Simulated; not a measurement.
# Ir10Th2, PBE: a self-consistent calculation at fixed positions

Program: an electronic-structure code (development build), plane waves with its own PAW datasets. The cell is strained, with displaced atoms. It was generated, and needn't be a real material.

## Input

Lengths are in Å, energies in eV and positions fractional. Keys for the starting density, mixing and convergence are left out.

```yaml
crystal:
  lattice:
    - [5.442493, -0.038849, -0.056708]
    - [-2.754891, 4.784969, 0.078324]
    - [-0.091502, 0.093102, 8.623949]
  atoms:
    - { symbol: Ir, position: [0.345089, 0.665999, 0.004132] }
    - { symbol: Ir, position: [0.336691, 0.660691, 0.498342] }
    - { symbol: Ir, position: [0.661049, 0.349712, 0.993449] }
    - { symbol: Ir, position: [0.665005, 0.328283, 0.50425] }
    - { symbol: Ir, position: [0.479568, 0.998527, 0.247013] }
    - { symbol: Ir, position: [0.489407, 0.987546, 0.74387] }
    - { symbol: Ir, position: [0.499259, 0.515908, 0.245077] }
    - { symbol: Ir, position: [0.507559, 0.493783, 0.750472] }
    - { symbol: Ir, position: [0.000803, 0.494293, 0.261847] }
    - { symbol: Ir, position: [0.98547, 0.489411, 0.749632] }
    - { symbol: Th, position: [0.012179, 0.011012, 0.997491] }
    - { symbol: Th, position: [0.003277, 0.997693, 0.500669] }
kpoints:
  mp_grid: { grid: [4, 4, 2], shift: [0.5, 0.0, 0.5] }
magnetization:
  spin_polarized: false
scf:
  occupations: { method: fermi_dirac }
  lower_state_search: "off"
hamiltonian:
  pseudopotentials: { kind: paw }
  xc: pbe
basis:
  ecutwfc: 420
```

## Result

- Free energy: -145824.7292 eV per cell, -12152.0608 eV per atom (its zero depends on the PAW datasets)
- Energy extrapolated to zero smearing: -145824.4871 eV per cell
- Valence electrons: 194
- k-points at the start of the run: 16
- Spin: not polarised

Electrons near each atom are the smooth valence density's integral over a sphere (radii in Å: Ir 1.40, Th 1.40). The spheres may overlap, only waves up to 11 Å⁻¹ are summed, and the values aren't ionic charges.

| Atom | Electrons |
|---|---|
| Ir 1 | 16.09 |
| Ir 2 | 16.11 |
| Ir 3 | 16.10 |
| Ir 4 | 16.11 |
| Ir 5 | 16.00 |
| Ir 6 | 16.03 |
| Ir 7 | 16.08 |
| Ir 8 | 16.11 |
| Ir 9 | 16.05 |
| Ir 10 | 16.08 |
| Th 11 | 8.47 |
| Th 12 | 8.47 |

Long-wave Fourier components of the smooth valence density, as its integral over the cell times exp(-iG·r), in electrons:

| h k l | d, Å | Re | Im |
|---|---|---|---|
| 0 0 1 | 8.621 | -1.01 | 0.74 |
| 0 1 0 | 4.764 | -40.8 | 0.47 |
| 1 -1 0 | 4.753 | -36.6 | -1.12 |
| 1 0 0 | 4.697 | -41.0 | -1.26 |
| 0 0 2 | 4.311 | -12.2 | -0.22 |
| 1 -1 -1 | 4.214 | 0.90 | -0.52 |
| 0 1 1 | 4.208 | 1.62 | 0.40 |
| 1 0 -1 | 4.138 | 1.78 | -0.01 |
| 0 1 -1 | 4.133 | -3.21 | 0.86 |
| 1 -1 1 | 4.113 | 6.44 | -0.80 |
| 1 0 1 | 4.112 | -5.75 | -0.31 |
| 1 -1 -2 | 3.240 | 10.5 | 1.48 |
| 0 1 2 | 3.231 | 8.25 | -2.65 |
| 1 0 -2 | 3.188 | 7.79 | -2.92 |

This state isn't known to be the ground state.
